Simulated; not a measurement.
# Pd3Cd3Pr3, PBE: a self-consistent calculation at fixed positions

Program: an electronic-structure code (development build), plane waves with its own PAW datasets. The cell matches entry 1527551 of the Crystallography Open Database, at 1.015 times its volume per atom.

## Input

Lengths are in Å, energies in eV and positions fractional. Keys for the starting density, mixing and convergence are left out.

```yaml
crystal:
  lattice:
    - [7.699747, 0.0, 0.0]
    - [-3.849873, 6.66818, 0.0]
    - [0.0, 0.0, 4.048849]
  atoms:
    - { symbol: Pd, position: [0.3333, 0.6667, 0.0] }
    - { symbol: Pd, position: [0.6667, 0.3333, 0.0] }
    - { symbol: Cd, position: [0.25, 0.0, 0.0] }
    - { symbol: Cd, position: [0.75, 0.75, 0.0] }
    - { symbol: Cd, position: [0.0, 0.25, 0.0] }
    - { symbol: Pd, position: [0.0, 0.0, 0.5] }
    - { symbol: Pr, position: [0.59, 0.0, 0.5] }
    - { symbol: Pr, position: [0.41, 0.41, 0.5] }
    - { symbol: Pr, position: [0.0, 0.59, 0.5] }
kpoints:
  mp_grid: { grid: [3, 3, 5], shift: [0.0, 0.0, 0.0] }
magnetization:
  spin_polarized: false
scf:
  occupations: { method: gaussian, width: 0.0566 }
  lower_state_search: "off"
hamiltonian:
  pseudopotentials: { kind: paw }
  xc: pbe
basis:
  ecutwfc: 420
```

## Result

- Free energy: -66488.9689 eV per cell, -7387.6632 eV per atom (its zero depends on the PAW datasets)
- Energy extrapolated to zero smearing: -66488.9311 eV per cell
- Valence electrons: 153
- k-points at the start of the run: 12
- Spin: not polarised

Electrons near each atom are the smooth valence density's integral over a sphere (radii in Å: Pd 1.40, Cd 1.40, Pr 1.40). The spheres may overlap, only waves up to 11 Å⁻¹ are summed, and the values aren't ionic charges.

| Atom | Electrons |
|---|---|
| Pd 1 | 17.30 |
| Pd 2 | 17.30 |
| Cd 3 | 18.84 |
| Cd 4 | 18.84 |
| Cd 5 | 18.84 |
| Pd 6 | 17.32 |
| Pr 7 | 10.39 |
| Pr 8 | 10.39 |
| Pr 9 | 10.39 |

Long-wave Fourier components of the smooth valence density, as its integral over the cell times exp(-iG·r), in electrons:

| h k l | d, Å | Re | Im |
|---|---|---|---|
| 0 1 0 | 6.668 | 10.9 | 0.00 |
| 1 0 0 | 6.668 | 10.9 | 0.00 |
| 1 -1 0 | 6.668 | 10.9 | 0.00 |
| 0 0 1 | 4.049 | 38.1 | 0.00 |
| 1 1 0 | 3.850 | 16.2 | -16.3 |
| 1 -2 0 | 3.850 | 16.2 | -16.3 |
| 2 -1 0 | 3.850 | 16.2 | 16.3 |
| 0 1 1 | 3.461 | -6.59 | 0.00 |
| 0 1 -1 | 3.461 | -6.59 | 0.00 |
| 1 0 1 | 3.461 | -6.59 | 0.00 |
| 1 0 -1 | 3.461 | -6.59 | 0.00 |
| 1 -1 1 | 3.461 | -6.61 | 0.00 |
| 1 -1 -1 | 3.461 | -6.61 | 0.00 |
| 0 2 0 | 3.334 | -2.54 | 0.00 |

This state isn't known to be the ground state.
